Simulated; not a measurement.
# Ca4As6, PBE: a self-consistent calculation at fixed positions

Program: an electronic-structure code (development build), plane waves with its own PAW datasets. The cell is a known structure type with other elements put in, at an estimated volume. It was generated, and needn't be a real material.

## Input

Lengths are in Å, energies in eV and positions fractional. Keys for the starting density, mixing and convergence are left out.

```yaml
crystal:
  lattice:
    - [-4.650633, 0.0, 4.401592]
    - [4.650633, 0.0, 4.401592]
    - [0.0, 6.99507, 4.401592]
  atoms:
    - { symbol: Ca, position: [0.75, 0.25, 0.5] }
    - { symbol: Ca, position: [0.25, 0.75, 0.5] }
    - { symbol: As, position: [0.1246, 0.1246, 0.1424] }
    - { symbol: As, position: [0.267, 0.267, 0.8576] }
    - { symbol: As, position: [0.8754, 0.8754, 0.8576] }
    - { symbol: As, position: [0.733, 0.733, 0.1424] }
    - { symbol: As, position: [0.8565, 0.8565, 0.287] }
    - { symbol: As, position: [0.1435, 0.1435, 0.713] }
    - { symbol: Ca, position: [0.71227, 0.28773, 0.0] }
    - { symbol: Ca, position: [0.28773, 0.71227, 0.0] }
kpoints:
  mp_grid: { grid: [3, 3, 3], shift: [0.5, 0.5, 0.5] }
magnetization:
  spin_polarized: false
scf:
  occupations: { method: fermi_dirac, width: 0.0231 }
  lower_state_search: "off"
hamiltonian:
  pseudopotentials: { kind: paw }
  xc: pbe
basis:
  ecutwfc: 420
```

## Result

- Free energy: -36397.4154 eV per cell, -3639.7415 eV per atom (its zero depends on the PAW datasets)
- Energy extrapolated to zero smearing: -36397.4047 eV per cell
- Valence electrons: 130
- k-points at the start of the run: 8
- Spin: not polarised

Electrons near each atom are the smooth valence density's integral over a sphere (radii in Å: Ca 1.40, As 1.40). The spheres may overlap, only waves up to 11 Å⁻¹ are summed, and the values aren't ionic charges.

| Atom | Electrons |
|---|---|
| Ca 1 | 8.29 |
| Ca 2 | 8.29 |
| As 3 | 15.10 |
| As 4 | 15.10 |
| As 5 | 15.10 |
| As 6 | 15.10 |
| As 7 | 15.06 |
| As 8 | 15.06 |
| Ca 9 | 8.35 |
| Ca 10 | 8.35 |

Long-wave Fourier components of the smooth valence density, as its integral over the cell times exp(-iG·r), in electrons:

| h k l | d, Å | Re | Im |
|---|---|---|---|
| 0 0 1 | 6.995 | 28.1 | 0.00 |
| 0 1 0 | 5.815 | 28.6 | 0.00 |
| 0 1 1 | 5.815 | 28.6 | 0.00 |
| 1 0 0 | 5.815 | 28.6 | 0.00 |
| 1 0 1 | 5.815 | 28.6 | 0.00 |
| 1 -1 0 | 4.651 | 46.9 | 0.00 |
| 1 1 1 | 4.402 | -13.5 | 0.00 |
| 1 -1 1 | 3.873 | 25.1 | 0.00 |
| 1 -1 -1 | 3.873 | 25.1 | 0.00 |
| 0 1 2 | 3.768 | -20.4 | 0.00 |
| 0 1 -1 | 3.768 | -20.4 | 0.00 |
| 1 0 2 | 3.768 | -20.4 | 0.00 |
| 1 0 -1 | 3.768 | -20.4 | 0.00 |
| 1 1 0 | 3.725 | -1.70 | 0.00 |

This state isn't known to be the ground state.
